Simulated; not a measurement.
# Bi2Au4, r2SCAN: a self-consistent calculation at fixed positions

Program: an electronic-structure code (development build), plane waves with its own PAW datasets. The cell is strained, with displaced atoms. It was generated, and needn't be a real material.

## Input

Lengths are in Å, energies in eV and positions fractional. Keys for the starting density, mixing and convergence are left out.

```yaml
crystal:
  lattice:
    - [-0.132986, 3.860714, 3.947611]
    - [3.977514, -0.102114, 3.91674]
    - [3.944889, 3.797217, -0.069489]
  atoms:
    - { symbol: Bi, position: [0.968672, 0.032581, 0.988907] }
    - { symbol: Bi, position: [0.271447, 0.270348, 0.247403] }
    - { symbol: Au, position: [0.61241, 0.628689, 0.652156] }
    - { symbol: Au, position: [0.12201, 0.637626, 0.64949] }
    - { symbol: Au, position: [0.656693, 0.611255, 0.139035] }
    - { symbol: Au, position: [0.597547, 0.15246, 0.633747] }
kpoints:
  mp_grid: { grid: [4, 4, 4], shift: [0.5, 0.0, 0.5] }
magnetization:
  spin_polarized: false
scf:
  occupations: { method: fermi_dirac }
  lower_state_search: "off"
hamiltonian:
  pseudopotentials: { kind: paw }
  xc: r2scan
basis:
  ecutwfc: 500
```

## Result

- Free energy: -77475.6730 eV per cell, -12912.6122 eV per atom (its zero depends on the PAW datasets)
- Energy extrapolated to zero smearing: -77475.6544 eV per cell
- Valence electrons: 106
- k-points at the start of the run: 32
- Spin: not polarised

Electrons near each atom are the smooth valence density's integral over a sphere (radii in Å: Bi 1.40, Au 1.40). The spheres may overlap, only waves up to 11 Å⁻¹ are summed, and the values aren't ionic charges.

| Atom | Electrons |
|---|---|
| Bi 1 | 12.75 |
| Bi 2 | 12.75 |
| Au 3 | 17.98 |
| Au 4 | 17.93 |
| Au 5 | 17.96 |
| Au 6 | 17.95 |

Long-wave Fourier components of the smooth valence density, as its integral over the cell times exp(-iG·r), in electrons:

| h k l | d, Å | Re | Im |
|---|---|---|---|
| 1 0 0 | 4.654 | -12.3 | 12.1 |
| 0 1 0 | 4.609 | -14.0 | 6.89 |
| 0 0 1 | 4.556 | -7.06 | 14.2 |
| 1 1 1 | 4.452 | -11.3 | -6.03 |
| 0 1 1 | 4.024 | -2.86 | 0.05 |
| 1 1 0 | 3.966 | 0.40 | 2.60 |
| 1 0 1 | 3.877 | 5.98 | 3.20 |
| 1 0 -1 | 2.861 | 14.3 | 4.46 |
| 1 -1 0 | 2.853 | 14.4 | -4.08 |
| 1 2 1 | 2.789 | 13.7 | -4.12 |
| 0 1 -1 | 2.787 | 14.2 | -1.16 |
| 2 1 1 | 2.758 | 12.8 | -1.29 |
| 1 1 2 | 2.735 | 14.0 | 0.35 |
| 1 -1 -1 | 2.459 | 17.6 | 22.2 |

This state isn't known to be the ground state.
